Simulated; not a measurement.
# RbP, PBE: a self-consistent calculation at fixed positions

Program: an electronic-structure code (development build), plane waves with its own PAW datasets. The cell is a known structure type with other elements put in, then strained and with its atoms displaced. It was generated, and needn't be a real material.

## Input

Lengths are in Å, energies in eV and positions fractional. Keys for the starting density, mixing and convergence are left out.

```yaml
crystal:
  lattice:
    - [-0.006286, 2.967757, 3.012863]
    - [2.969448, 0.011014, 2.995563]
    - [2.995095, 2.976103, -0.014632]
  atoms:
    - { symbol: Rb, position: [0.000169, 0.003786, 0.961905] }
    - { symbol: P, position: [0.506973, 0.494801, 0.512865] }
kpoints:
  mp_grid: { grid: [5, 5, 5], shift: [0.0, 0.5, 0.5] }
magnetization:
  spin_polarized: false
scf:
  occupations: { method: fermi_dirac }
  lower_state_search: "off"
hamiltonian:
  pseudopotentials: { kind: paw }
  xc: pbe
basis:
  ecutwfc: 420
```

## Result

- Free energy: -4020.5015 eV per cell, -2010.2508 eV per atom (its zero depends on the PAW datasets)
- Energy extrapolated to zero smearing: -4020.4204 eV per cell
- Valence electrons: 14
- k-points at the start of the run: 63
- Spin: not polarised

Electrons near each atom are the smooth valence density's integral over a sphere (radii in Å: Rb 1.40, P 1.39). The spheres may overlap, only waves up to 11 Å⁻¹ are summed, and the values aren't ionic charges.

| Atom | Electrons |
|---|---|
| Rb 1 | 7.61 |
| P 2 | 4.17 |

Long-wave Fourier components of the smooth valence density, as its integral over the cell times exp(-iG·r), in electrons:

| h k l | d, Å | Re | Im |
|---|---|---|---|
| 0 0 1 | 3.468 | 2.46 | 1.35 |
| 1 0 0 | 3.455 | 2.59 | 0.10 |
| 1 1 1 | 3.446 | 2.49 | 1.25 |
| 0 1 0 | 3.429 | 2.58 | -0.19 |
| 1 1 0 | 3.011 | 5.93 | -0.12 |
| 0 1 1 | 2.985 | 5.79 | 0.79 |
| 1 0 1 | 2.966 | 5.71 | 0.73 |
| 1 0 -1 | 2.131 | 2.60 | -0.50 |
| 2 1 1 | 2.114 | 2.56 | 0.39 |
| 0 1 -1 | 2.112 | 2.52 | -0.50 |
| 1 1 2 | 2.111 | 2.38 | 0.84 |
| 1 2 1 | 2.109 | 2.54 | 0.37 |
| 1 -1 0 | 2.097 | 2.56 | 0.01 |
| 1 1 -1 | 1.818 | 1.21 | -0.35 |

This state isn't known to be the ground state.
